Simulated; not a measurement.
# YP, r2SCAN: a self-consistent calculation at fixed positions

Program: an electronic-structure code (development build), plane waves with its own PAW datasets. The cell is a known structure type with other elements put in, at an estimated volume. It was generated, and needn't be a real material.

## Input

Lengths are in Å, energies in eV and positions fractional. Keys for the starting density, mixing and convergence are left out.

```yaml
crystal:
  lattice:
    - [0.0, 2.735488, 2.735488]
    - [2.735488, 0.0, 2.735488]
    - [2.735488, 2.735488, 0.0]
  atoms:
    - { symbol: "Y", position: [0.5, 0.5, 0.5] }
    - { symbol: P, position: [0.0, 0.0, 0.0] }
kpoints:
  mp_grid: { grid: [6, 6, 6], shift: [0.0, 0.0, 0.0] }
magnetization:
  spin_polarized: false
scf:
  occupations: { method: gaussian, width: 0.0157 }
  lower_state_search: "off"
hamiltonian:
  pseudopotentials: { kind: paw }
  xc: r2scan
basis:
  ecutwfc: 500
```

## Result

- Free energy: -4622.4711 eV per cell, -2311.2355 eV per atom (its zero depends on the PAW datasets)
- Energy extrapolated to zero smearing: -4622.4711 eV per cell
- Valence electrons: 16
- k-points at the start of the run: 16
- Spin: not polarised

Electrons near each atom are the smooth valence density's integral over a sphere (radii in Å: Y 1.40, P 1.39). The spheres may overlap, only waves up to 11 Å⁻¹ are summed, and the values aren't ionic charges.

| Atom | Electrons |
|---|---|
| Y 1 | 9.00 |
| P 2 | 4.82 |

Long-wave Fourier components of the smooth valence density, as the integral over the cell of the density times exp(-iG·r), in electrons:

| h k l | d, Å | Re | Im |
|---|---|---|---|
| 0 1 0 | 3.159 | -3.46 | 0.00 |
| 1 0 0 | 3.159 | -3.46 | 0.00 |
| 1 1 1 | 3.159 | -3.46 | 0.00 |
| 0 0 1 | 3.159 | -3.46 | 0.00 |
| 0 1 1 | 2.736 | 6.19 | 0.00 |
| 1 0 1 | 2.736 | 6.19 | 0.00 |
| 1 1 0 | 2.736 | 6.19 | 0.00 |
| 1 1 2 | 1.934 | 2.83 | 0.00 |
| 1 2 1 | 1.934 | 2.83 | 0.00 |
| 1 -1 0 | 1.934 | 2.83 | 0.00 |
| 2 1 1 | 1.934 | 2.83 | 0.00 |
| 0 1 -1 | 1.934 | 2.83 | 0.00 |
| 1 0 -1 | 1.934 | 2.83 | 0.00 |
| 0 1 2 | 1.650 | -1.92 | 0.00 |

This state isn't known to be the ground state.
